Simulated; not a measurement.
# Pb4S8, PBEsol: a self-consistent calculation at fixed positions

Program: an electronic-structure code (development build), plane waves with its own PAW datasets. The cell is a known structure type with other elements put in, then strained and with its atoms displaced. It was generated, and needn't be a real material.

## Input

Lengths are in Å, energies in eV and positions fractional. Keys for the starting density, mixing and convergence are left out.

```yaml
crystal:
  lattice:
    - [8.337243, -0.042857, -0.076454]
    - [-0.036108, 7.210505, 0.043642]
    - [-0.038312, 0.025957, 4.394588]
  atoms:
    - { symbol: Pb, position: [0.080651, 0.299676, 0.268955] }
    - { symbol: Pb, position: [0.92686, 0.727364, 0.803602] }
    - { symbol: Pb, position: [0.580129, 0.238977, 0.747211] }
    - { symbol: Pb, position: [0.39637, 0.75404, 0.310923] }
    - { symbol: S, position: [0.065668, 0.832443, 0.244834] }
    - { symbol: S, position: [0.884275, 0.136843, 0.741536] }
    - { symbol: S, position: [0.560558, 0.620845, 0.744378] }
    - { symbol: S, position: [0.414209, 0.388003, 0.201255] }
    - { symbol: S, position: [0.843761, 0.460128, 0.251095] }
    - { symbol: S, position: [0.168063, 0.526845, 0.754747] }
    - { symbol: S, position: [0.337368, 0.026621, 0.788961] }
    - { symbol: S, position: [0.665826, 0.935927, 0.219646] }
kpoints:
  mp_grid: { grid: [2, 3, 4], shift: [0.5, 0.5, 0.0] }
magnetization:
  spin_polarized: false
scf:
  occupations: { method: fermi_dirac, width: 0.149 }
  lower_state_search: "off"
hamiltonian:
  pseudopotentials: { kind: paw }
  xc: pbesol
basis:
  ecutwfc: 420
```

## Result

- Free energy: -54095.2869 eV per cell, -4507.9406 eV per atom (its zero depends on the PAW datasets)
- Energy extrapolated to zero smearing: -54094.8848 eV per cell
- Valence electrons: 104
- k-points at the start of the run: 12
- Spin: not polarised

Electrons near each atom are the smooth valence density's integral over a sphere (radii in Å: Pb 1.40, S 1.32). The spheres may overlap, only waves up to 11 Å⁻¹ are summed, and the values aren't ionic charges.

| Atom | Electrons |
|---|---|
| Pb 1 | 12.06 |
| Pb 2 | 12.08 |
| Pb 3 | 11.97 |
| Pb 4 | 12.00 |
| S 5 | 5.23 |
| S 6 | 5.06 |
| S 7 | 5.14 |
| S 8 | 5.13 |
| S 9 | 5.30 |
| S 10 | 5.25 |
| S 11 | 5.12 |
| S 12 | 5.05 |

Long-wave Fourier components of the smooth valence density, as its integral over the cell times exp(-iG·r), in electrons:

| h k l | d, Å | Re | Im |
|---|---|---|---|
| 1 0 0 | 8.336 | 0.74 | -1.59 |
| 0 1 0 | 7.210 | -6.33 | 2.06 |
| 1 -1 0 | 5.480 | -6.86 | 1.45 |
| 1 1 0 | 5.426 | -1.51 | 4.18 |
| 0 0 1 | 4.394 | 1.03 | 0.33 |
| 2 0 0 | 4.168 | 19.2 | 2.74 |
| 1 0 -1 | 3.916 | 15.8 | 5.69 |
| 1 0 1 | 3.859 | -9.56 | 0.01 |
| 0 1 1 | 3.772 | 2.41 | 2.97 |
| 0 1 -1 | 3.732 | -1.54 | -2.20 |
| 2 -1 0 | 3.624 | 15.3 | 0.98 |
| 0 2 0 | 3.605 | -22.8 | 3.22 |
| 2 1 0 | 3.593 | -22.2 | 1.98 |
| 1 -1 -1 | 3.463 | -19.3 | -6.86 |

This state isn't known to be the ground state.
